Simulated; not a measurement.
# WOBr4, a composed functional: a self-consistent calculation at fixed positions

Program: an electronic-structure code (development build), plane waves with its own PAW datasets. The cell is a known structure type with other elements put in, at an estimated volume. It was generated, and needn't be a real material.

## Input

Lengths are in Å, energies in eV and positions fractional. Keys for the starting density, mixing and convergence are left out.

```yaml
crystal:
  lattice:
    - [0.0, 0.0, 4.177374]
    - [4.433559, -4.433559, 2.088687]
    - [4.433559, 4.433559, -2.088687]
  atoms:
    - { symbol: W, position: [0.0, 0.0, 0.0] }
    - { symbol: O, position: [0.545, 0.0, 0.0] }
    - { symbol: Br, position: [0.3373, 0.8085, 0.3253] }
    - { symbol: Br, position: [0.1458, 0.6747, 0.8085] }
    - { symbol: Br, position: [0.8205, 0.1915, 0.6747] }
    - { symbol: Br, position: [0.012, 0.3253, 0.1915] }
kpoints:
  mp_grid: { grid: [5, 3, 3], shift: [0.0, 0.5, 0.5] }
magnetization:
  spin_polarized: false
scf:
  occupations: { method: cold, width: 0.0234 }
  lower_state_search: "off"
hamiltonian:
  pseudopotentials: { kind: paw }
  xc: { exchange: { rpw86: 0.37, pbe: 0.63 }, correlation: pbe }
basis:
  ecutwfc: 420
```

## Result

- Free energy: -22167.7875 eV per cell, -3694.6312 eV per atom (its zero depends on the PAW datasets)
- Energy extrapolated to zero smearing: -22167.7875 eV per cell
- Valence electrons: 48
- k-points at the start of the run: 23
- Spin: not polarised

Electrons near each atom are the smooth valence density's integral over a sphere (radii in Å: W 1.40, O 0.95, Br 1.40). The spheres may overlap, only waves up to 11 Å⁻¹ are summed, and the values aren't ionic charges.

| Atom | Electrons |
|---|---|
| W 1 | 12.62 |
| O 2 | 5.61 |
| Br 3 | 6.13 |
| Br 4 | 6.13 |
| Br 5 | 6.13 |
| Br 6 | 6.13 |

Long-wave Fourier components of the smooth valence density, as its integral over the cell times exp(-iG·r), in electrons:

| h k l | d, Å | Re | Im |
|---|---|---|---|
| 0 0 1 | 6.270 | 16.2 | 0.00 |
| 0 1 0 | 6.270 | 16.2 | 0.00 |
| 0 1 1 | 4.434 | 12.0 | 0.00 |
| 0 1 -1 | 4.434 | 12.0 | 0.00 |
| 1 0 0 | 3.779 | 10.1 | -1.83 |
| 1 0 -1 | 3.779 | 10.1 | -1.83 |
| 1 1 0 | 3.779 | 10.1 | -1.83 |
| 1 1 -1 | 3.779 | 10.1 | -1.83 |
| 0 0 2 | 3.135 | 3.76 | 0.00 |
| 0 2 0 | 3.135 | 3.76 | 0.00 |
| 1 0 1 | 2.876 | 1.91 | 1.66 |
| 1 0 -2 | 2.876 | -5.17 | 5.47 |
| 1 1 1 | 2.876 | -5.17 | 5.47 |
| 1 1 -2 | 2.876 | 1.91 | 1.66 |

This state isn't known to be the ground state.
